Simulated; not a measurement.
# Pr2O2Na2, PBEsol: a self-consistent calculation at fixed positions

Program: an electronic-structure code (development build), plane waves with its own PAW datasets. The cell is a known structure type with other elements put in, at an estimated volume. It was generated, and needn't be a real material.

## Input

Lengths are in Å, energies in eV and positions fractional. Keys for the starting density, mixing and convergence are left out.

```yaml
crystal:
  lattice:
    - [3.651504, 0.0, 0.0]
    - [0.0, 3.651504, 0.0]
    - [0.0, 0.0, 8.187733]
  atoms:
    - { symbol: Pr, position: [0.0, 0.5, 0.131] }
    - { symbol: Pr, position: [0.5, 0.0, 0.869] }
    - { symbol: O, position: [0.0, 0.0, 0.0] }
    - { symbol: O, position: [0.5, 0.5, 0.0] }
    - { symbol: Na, position: [0.0, 0.5, 0.672] }
    - { symbol: Na, position: [0.5, 0.0, 0.328] }
kpoints:
  mp_grid: { grid: [5, 5, 3], shift: [0.5, 0.5, 0.5] }
magnetization:
  spin_polarized: false
scf:
  occupations: { method: fermi_dirac }
  lower_state_search: "off"
hamiltonian:
  pseudopotentials: { kind: paw }
  xc: pbesol
basis:
  ecutwfc: 420
```

## Result

- Free energy: -17757.6882 eV per cell, -2959.6147 eV per atom (its zero depends on the PAW datasets)
- Energy extrapolated to zero smearing: -17757.3652 eV per cell
- Valence electrons: 56
- k-points at the start of the run: 12
- Spin: not polarised

Electrons near each atom are the smooth valence density's integral over a sphere (radii in Å: Pr 1.40, O 0.95, Na 1.40). The spheres may overlap, only waves up to 11 Å⁻¹ are summed, and the values aren't ionic charges.

| Atom | Electrons |
|---|---|
| Pr 1 | 11.11 |
| Pr 2 | 11.11 |
| O 3 | 5.90 |
| O 4 | 5.90 |
| Na 5 | 8.48 |
| Na 6 | 8.48 |

Long-wave Fourier components of the smooth valence density, as its integral over the cell times exp(-iG·r), in electrons:

| h k l | d, Å | Re | Im |
|---|---|---|---|
| 0 0 1 | 8.188 | 19.1 | 0.00 |
| 0 0 2 | 4.094 | 0.89 | 0.00 |
| 0 1 1 | 3.335 | 0.00 | -2.77 |
| 0 1 -1 | 3.335 | 0.00 | 2.77 |
| 1 0 1 | 3.335 | 0.00 | 2.77 |
| 1 0 -1 | 3.335 | 0.00 | -2.77 |
| 0 0 3 | 2.729 | 13.1 | 0.00 |
| 0 1 2 | 2.725 | 0.00 | 20.3 |
| 0 1 -2 | 2.725 | 0.00 | -20.3 |
| 1 0 2 | 2.725 | 0.00 | -20.3 |
| 1 0 -2 | 2.725 | 0.00 | 20.3 |
| 1 1 0 | 2.582 | -13.2 | 0.00 |
| 1 -1 0 | 2.582 | -13.2 | 0.00 |
| 1 1 1 | 2.462 | 7.80 | 0.00 |

This state isn't known to be the ground state.
